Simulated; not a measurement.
# AlSe3Lu, PBE: a self-consistent calculation at fixed positions

Program: an electronic-structure code (development build), plane waves with its own PAW datasets. The cell is a crystal's, with a point defect. It was generated, and needn't be a real material.

## Input

Lengths are in Å, energies in eV and positions fractional. Keys for the starting density, mixing and convergence are left out.

```yaml
crystal:
  lattice:
    - [4.766563, -0.001752, -0.022839]
    - [-0.001752, 4.74027, -0.004806]
    - [-0.022839, -0.004806, 4.753699]
  atoms:
    - { symbol: Al, position: [0.00384, 0.515515, 0.510079] }
    - { symbol: Se, position: [0.480221, 0.991117, 0.504105] }
    - { symbol: Se, position: [0.465554, 0.553007, 0.007487] }
    - { symbol: Lu, position: [0.988085, 0.037631, 0.980578] }
    - { symbol: Se, position: [0.504821, 0.445735, 0.47689] }
kpoints:
  mp_grid: { grid: [4, 4, 4], shift: [0.5, 0.5, 0.0] }
magnetization:
  spin_polarized: false
scf:
  occupations: { method: fermi_dirac }
hamiltonian:
  pseudopotentials: { kind: paw }
  xc: pbe
basis:
  ecutwfc: 420
```

## Result

- Free energy: -31675.2618 eV per cell, -6335.0524 eV per atom (its zero depends on the PAW datasets)
- Energy extrapolated to zero smearing: -31675.2086 eV per cell
- Valence electrons: 76
- k-points at the start of the run: 32
- Spin: not polarised

Electrons near each atom are the smooth valence density's integral over a sphere (radii in Å: Al 1.40, Se 1.40, Lu 1.40). The spheres may overlap, only waves up to 11 Å⁻¹ are summed, and the values aren't ionic charges.

| Atom | Electrons |
|---|---|
| Al 1 | 2.14 |
| Se 2 | 15.28 |
| Se 3 | 15.19 |
| Lu 4 | 22.64 |
| Se 5 | 15.73 |

Long-wave Fourier components of the smooth valence density, as its integral over the cell times exp(-iG·r), in electrons:

| h k l | d, Å | Re | Im |
|---|---|---|---|
| 1 0 0 | 4.766 | -17.5 | -2.65 |
| 0 0 1 | 4.753 | 5.88 | 0.46 |
| 0 1 0 | 4.740 | 6.73 | -4.05 |
| 1 0 -1 | 3.382 | 29.0 | -4.26 |
| 1 -1 0 | 3.362 | 25.7 | 6.57 |
| 0 1 -1 | 3.360 | 6.23 | -1.77 |
| 1 1 0 | 3.360 | 28.3 | -2.74 |
| 0 1 1 | 3.353 | 6.52 | 7.22 |
| 1 0 1 | 3.350 | 28.5 | 4.11 |
| 1 1 -1 | 2.754 | 26.0 | -4.85 |
| 1 -1 -1 | 2.752 | 26.0 | 14.8 |
| 1 -1 1 | 2.738 | 24.2 | 14.4 |
| 1 1 1 | 2.733 | 27.4 | -5.27 |
| 2 0 0 | 2.383 | 40.9 | 7.73 |

This state isn't known to be the ground state.
